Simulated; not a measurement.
# Cr4P4, RPBE: a self-consistent calculation at fixed positions

Program: an electronic-structure code (development build), plane waves with its own PAW datasets. The cell is strained, with displaced atoms. It was generated, and needn't be a real material.

## Input

Lengths are in Å, energies in eV and positions fractional. Keys for the starting density, mixing and convergence are left out.

```yaml
crystal:
  lattice:
    - [5.885288, 0.053589, -0.014304]
    - [0.048411, 5.359845, -0.005748]
    - [-0.007537, -0.003353, 3.110866]
  atoms:
    - { symbol: Cr, position: [0.146, 0.99806, 0.30233], spin: 3, spin_axis: [-0.00242, -0.00108, 1.0] }
    - { symbol: Cr, position: [0.830255, 0.994079, 0.758096], spin: -3, spin_axis: [-0.00242, -0.00108, 1.0] }
    - { symbol: Cr, position: [0.659526, 0.514648, 0.75316], spin: 3, spin_axis: [-0.00242, -0.00108, 1.0] }
    - { symbol: Cr, position: [0.337805, 0.515279, 0.220357], spin: -3, spin_axis: [-0.00242, -0.00108, 1.0] }
    - { symbol: P, position: [0.631975, 0.208908, 0.252449] }
    - { symbol: P, position: [0.328177, 0.826196, 0.780314] }
    - { symbol: P, position: [0.147263, 0.266202, 0.753986] }
    - { symbol: P, position: [0.873231, 0.683767, 0.302283] }
kpoints:
  mp_grid: { grid: [3, 4, 6], shift: [0.5, 0.5, 0.5] }
magnetization:
  noncollinear: true
  spin_orbit: false
scf:
  occupations: { method: fermi_dirac }
hamiltonian:
  pseudopotentials: { kind: paw }
  xc: rpbe
basis:
  ecutwfc: 420
```

## Result

- Free energy: -16563.8033 eV per cell, -2070.4754 eV per atom (its zero depends on the PAW datasets)
- Energy extrapolated to zero smearing: -16563.6845 eV per cell
- Valence electrons: 76
- k-points at the start of the run: 36
- Spin: spinor wavefunctions
- Total spin moment of the cell: about (0.0, 0.0, 0.9) μB

Electrons near each atom are the smooth valence density's integral over a sphere (radii in Å: Cr 1.40, P 1.39). The spheres may overlap, only waves up to 11 Å⁻¹ are summed, and the values aren't ionic charges. The spin moments are the program's own, under a smooth weight round each atom that overlaps its neighbours', so an atom can show some of a neighbour's spin and they needn't add up to the total.

| Atom | Electrons | Spin moment (x, y, z), μB |
|---|---|---|
| Cr 1 | 15.00 | 0.00, 0.00, 0.47 |
| Cr 2 | 14.29 | 0.00, 0.00, 0.20 |
| Cr 3 | 14.32 | 0.00, 0.00, 0.09 |
| Cr 4 | 14.17 | 0.00, 0.00, 0.07 |
| P 5 | 5.14 | 0.00, 0.00, 0.00 |
| P 6 | 5.48 | 0.00, 0.00, 0.04 |
| P 7 | 5.39 | 0.00, 0.00, 0.03 |
| P 8 | 5.26 | 0.00, 0.00, 0.01 |

Long-wave Fourier components of the smooth valence density, as the integral over the cell of the density times exp(-iG·r), in electrons:

| h k l | d, Å | Re | Im |
|---|---|---|---|
| 1 0 0 | 5.885 | 0.96 | 0.04 |
| 0 1 0 | 5.359 | 0.90 | 2.33 |
| 1 1 0 | 3.998 | 21.6 | -0.33 |
| 1 -1 0 | 3.927 | 21.6 | -0.17 |
| 0 0 1 | 3.111 | -0.94 | 0.71 |
| 2 0 0 | 2.942 | -17.1 | -1.52 |
| 1 0 -1 | 2.756 | 21.9 | 1.58 |
| 1 0 1 | 2.745 | -27.8 | -0.02 |
| 0 1 -1 | 2.693 | -3.82 | -0.94 |
| 0 1 1 | 2.688 | -4.14 | 0.85 |
| 0 2 0 | 2.680 | 30.2 | -2.66 |
| 2 1 0 | 2.599 | -4.24 | -2.31 |
| 2 -1 0 | 2.560 | 4.63 | -0.06 |
| 1 1 -1 | 2.461 | -2.81 | 5.39 |

This state isn't known to be the ground state.
